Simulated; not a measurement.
# Co3Ce3Ge9, a composed functional: a self-consistent calculation at fixed positions

Program: an electronic-structure code (development build), plane waves with its own PAW datasets. The cell is a slab in vacuum. It was generated, and needn't be a real material.

## Input

Lengths are in Å, energies in eV and positions fractional. Keys for the starting density, mixing and convergence are left out.

```yaml
crystal:
  lattice:
    - [4.17068, 0.0, 0.0]
    - [2.156447, -5.216167, 0.0]
    - [0.0, 0.0, 23.544719]
  atoms:
    - { symbol: Co, position: [0.054294, 0.854956, 0.075213] }
    - { symbol: Co, position: [0.207409, 0.530948, 0.240403] }
    - { symbol: Co, position: [0.351564, 0.220126, 0.402849] }
    - { symbol: Ce, position: [0.353092, 0.287914, 0.023136] }
    - { symbol: Ce, position: [0.491278, 0.967904, 0.18511] }
    - { symbol: Ce, position: [0.61995, 0.659903, 0.348732] }
    - { symbol: Ge, position: [0.868039, 0.234938, 0.115554] }
    - { symbol: Ge, position: [0.003191, 0.91657, 0.278569] }
    - { symbol: Ge, position: [0.137625, 0.597222, 0.439361] }
    - { symbol: Ge, position: [0.649844, 0.675731, 0.058961] }
    - { symbol: Ge, position: [0.801764, 0.365133, 0.223152] }
    - { symbol: Ge, position: [0.926329, 0.058235, 0.388649] }
    - { symbol: Ge, position: [0.21852, 0.529758, 0.14255] }
    - { symbol: Ge, position: [0.362551, 0.212097, 0.305693] }
    - { symbol: Ge, position: [0.484755, 0.904505, 0.467376] }
kpoints:
  mp_grid: { grid: [5, 4, 1], shift: [0.5, 0.5, 0.0] }
magnetization:
  spin_polarized: false
scf:
  occupations: { method: fermi_dirac }
  lower_state_search: "off"
hamiltonian:
  pseudopotentials: { kind: paw }
  xc: { exchange: { pbe: 0.9, rpbe: 0.1 }, correlation: pbe }
basis:
  ecutwfc: 420
```

## Result

- Free energy: -73774.2146 eV per cell, -4918.2810 eV per atom (its zero depends on the PAW datasets)
- Energy extrapolated to zero smearing: -73773.8778 eV per cell
- Valence electrons: 213
- k-points at the start of the run: 10
- Spin: not polarised

Electrons near each atom are the smooth valence density's integral over a sphere (radii in Å: Co 1.39, Ce 1.40, Ge 1.40). The spheres may overlap, only waves up to 11 Å⁻¹ are summed, and the values aren't ionic charges.

| Atom | Electrons |
|---|---|
| Co 1 | 17.07 |
| Co 2 | 17.35 |
| Co 3 | 17.41 |
| Ce 4 | 9.37 |
| Ce 5 | 9.43 |
| Ce 6 | 9.45 |
| Ge 7 | 13.38 |
| Ge 8 | 13.35 |
| Ge 9 | 13.13 |
| Ge 10 | 13.18 |
| Ge 11 | 13.28 |
| Ge 12 | 13.24 |
| Ge 13 | 13.24 |
| Ge 14 | 13.28 |
| Ge 15 | 12.91 |

Long-wave Fourier components of the smooth valence density, as its integral over the cell times exp(-iG·r), in electrons:

| h k l | d, Å | Re | Im |
|---|---|---|---|
| 0 0 1 | 23.545 | 1.63 | -139 |
| 0 0 2 | 11.772 | -4.27 | 0.48 |
| 0 0 3 | 7.848 | 1.95 | -49.5 |
| 0 0 4 | 5.886 | -5.46 | 0.17 |
| 0 1 0 | 5.216 | -0.45 | -3.43 |
| 0 1 1 | 5.093 | -25.1 | 11.3 |
| 0 1 -1 | 5.093 | -6.70 | 0.86 |
| 0 1 2 | 4.769 | 26.5 | 34.0 |
| 0 1 -2 | 4.769 | 0.41 | -1.30 |
| 0 0 5 | 4.709 | 1.73 | -44.7 |
| 0 1 3 | 4.344 | 20.3 | -23.0 |
| 0 1 -3 | 4.344 | 4.61 | 8.01 |
| 0 0 6 | 3.924 | -42.5 | -0.46 |
| 0 1 4 | 3.904 | 1.64 | 1.29 |

This state isn't known to be the ground state.
